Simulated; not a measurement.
# C2OH5, a composed functional: a self-consistent calculation at fixed positions

Program: an electronic-structure code (development build), plane waves with its own PAW datasets. The system is an isolated atom, molecule or cluster in a periodic box.

## Input

Lengths are in Å, energies in eV and positions fractional. Keys for the starting density, mixing and convergence are left out.

```yaml
crystal:
  lattice:
    - [12.400021, 0.0, 0.0]
    - [0.0, 12.74317, 0.0]
    - [0.0, 0.0, 11.043075]
  atoms:
    - { symbol: C, position: [0.557754112, 0.558927661, 0.440662838], spin: 1.0 }
    - { symbol: O, position: [0.479536255, 0.529860323, 0.530495458], spin: 0.0 }
    - { symbol: C, position: [0.437806027, 0.428209375, 0.50990749], spin: 0.0 }
    - { symbol: H, position: [0.587274306, 0.628156242, 0.459222848], spin: 0.0 }
    - { symbol: H, position: [0.616298066, 0.500007235, 0.446667706], spin: 0.0 }
    - { symbol: H, position: [0.383701934, 0.40233518, 0.575740549], spin: 0.0 }
    - { symbol: H, position: [0.405037333, 0.427261541, 0.424259451], spin: 0.0 }
    - { symbol: H, position: [0.50451016, 0.371843758, 0.509854273], spin: 0.0 }
kpoints:
  mp_grid: { grid: [1, 1, 1], shift: [0.0, 0.0, 0.0] }
magnetization:
  spin_polarized: true
scf:
  occupations: { method: fermi_dirac, width: 0.0271 }
hamiltonian:
  pseudopotentials: { kind: paw }
  xc: { exchange: r2scan, correlation: pbe }
basis:
  ecutwfc: 500
```

## Result

- Free energy: -1149.5877 eV per cell, -143.6985 eV per atom (its zero depends on the PAW datasets)
- Energy extrapolated to zero smearing: -1149.5877 eV per cell
- Valence electrons: 19
- k-points at the start of the run: 1
- Spin: collinear
- Total spin moment of the cell: about 1.0 μB

Electrons near each atom are the smooth valence density's integral over a sphere (radii in Å: C 1.06, O 0.95, H 0.66). The spheres may overlap, only waves up to 11 Å⁻¹ are summed, and the values aren't ionic charges. The spin moments are the program's own, from other spheres that don't overlap.

| Atom | Electrons | Spin moment, μB |
|---|---|---|
| C 1 | 4.53 | 0.12 |
| O 2 | 5.96 | 0.11 |
| C 3 | 4.91 | 0.00 |
| H 4 | 1.04 | 0.00 |
| H 5 | 0.95 | 0.01 |
| H 6 | 0.95 | 0.00 |
| H 7 | 0.98 | 0.00 |
| H 8 | 0.89 | 0.00 |

Long-wave Fourier components of the smooth valence density, as its integral over the cell times exp(-iG·r), in electrons:

| h k l | d, Å | Re | Im |
|---|---|---|---|
| 0 1 0 | 12.743 | -16.9 | -0.08 |
| 1 0 0 | 12.400 | -17.1 | -0.90 |
| 0 0 1 | 11.043 | -17.7 | -0.52 |
| 1 1 0 | 8.887 | 13.5 | 0.74 |
| 1 -1 0 | 8.887 | 17.1 | 0.85 |
| 0 1 1 | 8.345 | 16.4 | 0.54 |
| 0 1 -1 | 8.345 | 15.1 | -0.30 |
| 1 0 1 | 8.247 | 17.0 | 1.25 |
| 1 0 -1 | 8.247 | 14.9 | 0.54 |
| 1 1 1 | 6.923 | -14.0 | -0.86 |
| 1 1 -1 | 6.923 | -11.1 | -0.73 |
| 1 -1 1 | 6.923 | -16.3 | -1.26 |
| 1 -1 -1 | 6.923 | -15.5 | -0.33 |
| 0 2 0 | 6.372 | 11.8 | -0.25 |

This state isn't known to be the ground state.
